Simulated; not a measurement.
# LaNi9Mg2, r2SCAN: a self-consistent calculation at fixed positions

Program: an electronic-structure code (development build), plane waves with its own PAW datasets. The cell is strained, with displaced atoms. It was generated, and needn't be a real material.

## Input

Lengths are in Å, energies in eV and positions fractional. Keys for the starting density, mixing and convergence are left out.

```yaml
crystal:
  lattice:
    - [4.848791, -0.033841, 0.023127]
    - [-2.453703, 4.208254, -0.026798]
    - [0.056916, -2.822651, 7.938906]
  atoms:
    - { symbol: La, position: [0.016501, 0.014493, 0.998553] }
    - { symbol: Ni, position: [0.484638, 0.986245, 0.499745] }
    - { symbol: Ni, position: [0.660207, 0.317032, 0.998603] }
    - { symbol: Ni, position: [0.355352, 0.678987, 0.011167] }
    - { symbol: Ni, position: [0.59708, 0.678008, 0.25145] }
    - { symbol: Ni, position: [0.567571, 0.171314, 0.260466] }
    - { symbol: Ni, position: [0.088773, 0.654081, 0.253322] }
    - { symbol: Ni, position: [0.414069, 0.327471, 0.739435] }
    - { symbol: Ni, position: [0.905367, 0.317167, 0.742019] }
    - { symbol: Ni, position: [0.457221, 0.854662, 0.753327] }
    - { symbol: Mg, position: [0.146652, 0.295454, 0.42795] }
    - { symbol: Mg, position: [0.855412, 0.729216, 0.580899] }
kpoints:
  mp_grid: { grid: [5, 5, 3], shift: [0.5, 0.5, 0.0] }
magnetization:
  spin_polarized: false
scf:
  occupations: { method: cold, width: 0.0183 }
  lower_state_search: "off"
hamiltonian:
  pseudopotentials: { kind: paw }
  xc: r2scan
basis:
  ecutwfc: 500
```

## Result

- Free energy: -62726.7806 eV per cell, -5227.2317 eV per atom (its zero depends on the PAW datasets)
- Energy extrapolated to zero smearing: -62726.7804 eV per cell
- Valence electrons: 193
- k-points at the start of the run: 38
- Spin: not polarised

Electrons near each atom are the smooth valence density's integral over a sphere (radii in Å: La 1.40, Ni 1.38, Mg 1.40). The spheres may overlap, only waves up to 11 Å⁻¹ are summed, and the values aren't ionic charges.

| Atom | Electrons |
|---|---|
| La 1 | 8.43 |
| Ni 2 | 17.90 |
| Ni 3 | 18.00 |
| Ni 4 | 17.96 |
| Ni 5 | 17.94 |
| Ni 6 | 17.93 |
| Ni 7 | 17.95 |
| Ni 8 | 17.92 |
| Ni 9 | 17.97 |
| Ni 10 | 18.02 |
| Mg 11 | 9.07 |
| Mg 12 | 9.09 |

Long-wave Fourier components of the smooth valence density, as its integral over the cell times exp(-iG·r), in electrons:

| h k l | d, Å | Re | Im |
|---|---|---|---|
| 0 0 1 | 7.928 | 6.66 | -0.56 |
| 1 -1 0 | 4.149 | -39.3 | 2.88 |
| 0 1 -1 | 4.132 | -40.7 | -4.80 |
| 1 0 0 | 4.112 | -45.9 | 2.31 |
| 1 -1 1 | 3.994 | -13.2 | 2.94 |
| 0 0 2 | 3.964 | -30.3 | -2.22 |
| 0 1 0 | 3.944 | -7.12 | -1.60 |
| 1 0 -1 | 3.931 | -7.84 | 2.40 |
| 0 1 -2 | 3.437 | 5.40 | -0.30 |
| 1 -1 -1 | 3.424 | 6.87 | -0.58 |
| 1 0 1 | 3.422 | -1.47 | 0.90 |
| 1 -1 2 | 3.176 | -1.77 | -2.76 |
| 0 1 1 | 3.134 | 2.26 | 4.87 |
| 1 0 -2 | 3.129 | -1.56 | -3.98 |

This state isn't known to be the ground state.
